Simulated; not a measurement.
# Cm2O4, PBE: a self-consistent calculation at fixed positions

Program: an electronic-structure code (development build), plane waves with its own PAW datasets. The cell is a known structure type with other elements put in, at an estimated volume. It was generated, and needn't be a real material.

## Input

Lengths are in Å, energies in eV and positions fractional. Keys for the starting density, mixing and convergence are left out.

```yaml
crystal:
  lattice:
    - [2.6508785, 2.6508785, 0.0]
    - [-2.6508785, 2.6508785, 0.0]
    - [0.0, 0.0, 5.301757]
  atoms:
    - { symbol: Cm, position: [0.0, 0.0, 0.0], spin: 6.0 }
    - { symbol: Cm, position: [0.5, 0.5, 0.5], spin: 6.0 }
    - { symbol: O, position: [0.5, 0.0, 0.25] }
    - { symbol: O, position: [0.0, 0.5, 0.75] }
    - { symbol: O, position: [0.5, 0.0, 0.75] }
    - { symbol: O, position: [0.0, 0.5, 0.25] }
kpoints:
  mp_grid: { grid: [5, 5, 4], shift: [0.5, 0.5, 0.0] }
magnetization:
  spin_polarized: true
scf:
  occupations: { method: fermi_dirac }
hamiltonian:
  pseudopotentials: { kind: paw }
  xc: pbe
basis:
  ecutwfc: 420
```

## Result

- Free energy: -34665.0761 eV per cell, -5777.5127 eV per atom (its zero depends on the PAW datasets)
- Energy extrapolated to zero smearing: -34665.0098 eV per cell
- Valence electrons: 60
- k-points at the start of the run: 18
- Spin: collinear
- Total spin moment of the cell: about 12.0 μB

Electrons near each atom are the smooth valence density's integral over a sphere (radii in Å: Cm 1.40, O 0.95). The spheres may overlap, only waves up to 11 Å⁻¹ are summed, and the values aren't ionic charges. The spin moments are the program's own, from other spheres that don't overlap.

| Atom | Electrons | Spin moment, μB |
|---|---|---|
| Cm 1 | 15.59 | 5.67 |
| Cm 2 | 15.59 | 5.67 |
| O 3 | 5.72 | -0.08 |
| O 4 | 5.72 | -0.08 |
| O 5 | 5.72 | -0.08 |
| O 6 | 5.72 | -0.08 |

Long-wave Fourier components of the smooth valence density, as its integral over the cell times exp(-iG·r), in electrons:

| h k l | d, Å | Re | Im |
|---|---|---|---|
| 0 1 1 | 3.061 | 19.5 | 0.00 |
| 0 1 -1 | 3.061 | 19.5 | 0.00 |
| 1 0 1 | 3.061 | 19.5 | 0.00 |
| 1 0 -1 | 3.061 | 19.5 | 0.00 |
| 0 0 2 | 2.651 | 0.03 | 0.00 |
| 1 1 0 | 2.651 | 0.03 | 0.00 |
| 1 -1 0 | 2.651 | 0.03 | 0.00 |
| 0 2 0 | 1.875 | 20.5 | 0.00 |
| 1 1 2 | 1.875 | 20.5 | 0.00 |
| 1 1 -2 | 1.875 | 20.5 | 0.00 |
| 1 -1 2 | 1.875 | 20.5 | 0.00 |
| 1 -1 -2 | 1.875 | 20.5 | 0.00 |
| 2 0 0 | 1.875 | 20.5 | 0.00 |
| 1 -2 1 | 1.599 | 6.43 | 0.00 |

This state isn't known to be the ground state. An open f shell has many self-consistent states, and a run often ends in a higher one.
